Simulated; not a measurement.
# DyO6Cu3H3, r2SCAN: a self-consistent calculation at fixed positions

Program: an electronic-structure code (development build), plane waves with its own PAW datasets. The cell is a known structure type with other elements put in, at an estimated volume. It was generated, and needn't be a real material.

## Input

Lengths are in Å, energies in eV and positions fractional. Keys for the starting density, mixing and convergence are left out.

```yaml
crystal:
  lattice:
    - [5.52184981, 3.18803844, 1.40102028]
    - [-5.52184981, 3.18803844, 1.40102028]
    - [0.0, -6.37608803, 1.40102028]
  atoms:
    - { symbol: Dy, position: [0.06803, 0.06803, 0.06803] }
    - { symbol: O, position: [0.1817, 0.1818, 0.785] }
    - { symbol: O, position: [0.785, 0.1817, 0.1818] }
    - { symbol: O, position: [0.1818, 0.785, 0.1817] }
    - { symbol: O, position: [0.4791, 0.4792, 0.7302] }
    - { symbol: O, position: [0.7302, 0.4791, 0.4792] }
    - { symbol: O, position: [0.4792, 0.7302, 0.4791] }
    - { symbol: Cu, position: [0.4575, 0.4574, 0.9191] }
    - { symbol: Cu, position: [0.9191, 0.4575, 0.4574] }
    - { symbol: Cu, position: [0.4574, 0.9191, 0.4575] }
    - { symbol: H, position: [0.693896, 0.693796, 0.213875] }
    - { symbol: H, position: [0.213875, 0.693896, 0.693796] }
    - { symbol: H, position: [0.693796, 0.213875, 0.693896] }
kpoints:
  mp_grid: { grid: [5, 5, 5], shift: [0.0, 0.0, 0.0] }
magnetization:
  spin_polarized: false
scf:
  occupations: { method: fermi_dirac }
  lower_state_search: standard
hamiltonian:
  pseudopotentials: { kind: paw }
  xc: r2scan
basis:
  ecutwfc: 500
```

## Result

- Free energy: -33925.5920 eV per cell, -2609.6609 eV per atom (its zero depends on the PAW datasets)
- Energy extrapolated to zero smearing: -33925.4044 eV per cell
- Valence electrons: 116
- k-points at the start of the run: 23
- Spin: not polarised

Electrons near each atom are the smooth valence density's integral over a sphere (radii in Å: Dy 1.40, O 0.95, Cu 1.40, H 0.66). The spheres may overlap, only waves up to 11 Å⁻¹ are summed, and the values aren't ionic charges.

| Atom | Electrons |
|---|---|
| Dy 1 | 17.60 |
| O 2 | 6.55 |
| O 3 | 6.55 |
| O 4 | 6.55 |
| O 5 | 6.36 |
| O 6 | 6.36 |
| O 7 | 6.36 |
| Cu 8 | 23.94 |
| Cu 9 | 23.94 |
| Cu 10 | 23.94 |
| H 11 | 1.07 |
| H 12 | 1.07 |
| H 13 | 1.07 |

Long-wave Fourier components of the smooth valence density, as its integral over the cell times exp(-iG·r), in electrons:

| h k l | d, Å | Re | Im |
|---|---|---|---|
| 0 1 -1 | 5.522 | 1.89 | -0.01 |
| 1 0 -1 | 5.522 | 1.89 | 0.01 |
| 1 -1 0 | 5.522 | 1.89 | -0.01 |
| 0 0 1 | 3.848 | -9.16 | -6.42 |
| 0 1 0 | 3.848 | -9.16 | -6.42 |
| 1 0 0 | 3.848 | -9.16 | -6.42 |
| 1 -2 1 | 3.188 | -13.9 | -12.5 |
| 1 1 -2 | 3.188 | -13.9 | -12.5 |
| 2 -1 -1 | 3.188 | -13.9 | 12.5 |
| 1 -1 1 | 3.157 | 50.2 | 23.0 |
| 1 -1 -1 | 3.157 | 50.2 | -23.0 |
| 1 1 -1 | 3.157 | 50.2 | 23.0 |
| 0 2 -2 | 2.761 | 54.0 | 0.01 |
| 2 0 -2 | 2.761 | 54.0 | -0.01 |

This state isn't known to be the ground state.
